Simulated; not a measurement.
# Rh4Pr2, PBE: a self-consistent calculation at fixed positions

Program: an electronic-structure code (development build), plane waves with its own PAW datasets. The cell is disordered. It was generated, and needn't be a real material.

## Input

Lengths are in Å, energies in eV and positions fractional. Keys for the starting density, mixing and convergence are left out.

```yaml
crystal:
  lattice:
    - [5.203337, -0.640448, -1.007791]
    - [1.178654, 5.123243, -0.4447]
    - [-0.278058, 0.239099, 4.417791]
  atoms:
    - { symbol: Rh, position: [0.830592, 0.728076, 0.202734] }
    - { symbol: Rh, position: [0.763802, 0.478499, 0.706102] }
    - { symbol: Rh, position: [0.715238, 0.949425, 0.661119] }
    - { symbol: Rh, position: [0.386344, 0.72965, 0.847686] }
    - { symbol: Pr, position: [0.125797, 0.143589, 0.480477] }
    - { symbol: Pr, position: [0.535289, 0.248556, 0.118782] }
kpoints:
  mp_grid: { grid: [4, 4, 4], shift: [0.5, 0.0, 0.5] }
magnetization:
  spin_polarized: false
scf:
  occupations: { method: fermi_dirac }
  lower_state_search: "off"
hamiltonian:
  pseudopotentials: { kind: paw }
  xc: pbe
basis:
  ecutwfc: 420
```

## Result

- Free energy: -39479.8949 eV per cell, -6579.9825 eV per atom (its zero depends on the PAW datasets)
- Energy extrapolated to zero smearing: -39479.5360 eV per cell
- Valence electrons: 94
- k-points at the start of the run: 32
- Spin: not polarised

Electrons near each atom are the smooth valence density's integral over a sphere (radii in Å: Rh 1.40, Pr 1.40). The spheres may overlap, only waves up to 11 Å⁻¹ are summed, and the values aren't ionic charges.

| Atom | Electrons |
|---|---|
| Rh 1 | 16.44 |
| Rh 2 | 16.51 |
| Rh 3 | 16.56 |
| Rh 4 | 16.35 |
| Pr 5 | 10.64 |
| Pr 6 | 10.74 |

Long-wave Fourier components of the smooth valence density, as its integral over the cell times exp(-iG·r), in electrons:

| h k l | d, Å | Re | Im |
|---|---|---|---|
| 0 1 0 | 5.239 | 1.61 | 14.3 |
| 1 0 0 | 5.130 | -8.36 | 26.9 |
| 0 0 1 | 4.285 | -1.28 | 15.8 |
| 1 1 0 | 3.884 | -7.46 | -5.79 |
| 1 0 -1 | 3.793 | -8.27 | 5.55 |
| 1 -1 0 | 3.480 | 6.48 | -2.78 |
| 0 1 -1 | 3.344 | -3.08 | 10.8 |
| 0 1 1 | 3.291 | -12.6 | 6.82 |
| 1 1 -1 | 3.222 | -9.68 | -6.59 |
| 1 0 1 | 2.943 | -13.7 | -14.1 |
| 1 -1 -1 | 2.942 | 8.61 | 9.94 |
| 1 1 1 | 2.624 | 18.1 | 13.3 |
| 0 2 0 | 2.619 | -6.92 | -1.29 |
| 2 0 0 | 2.565 | -16.9 | 8.49 |

This state isn't known to be the ground state.
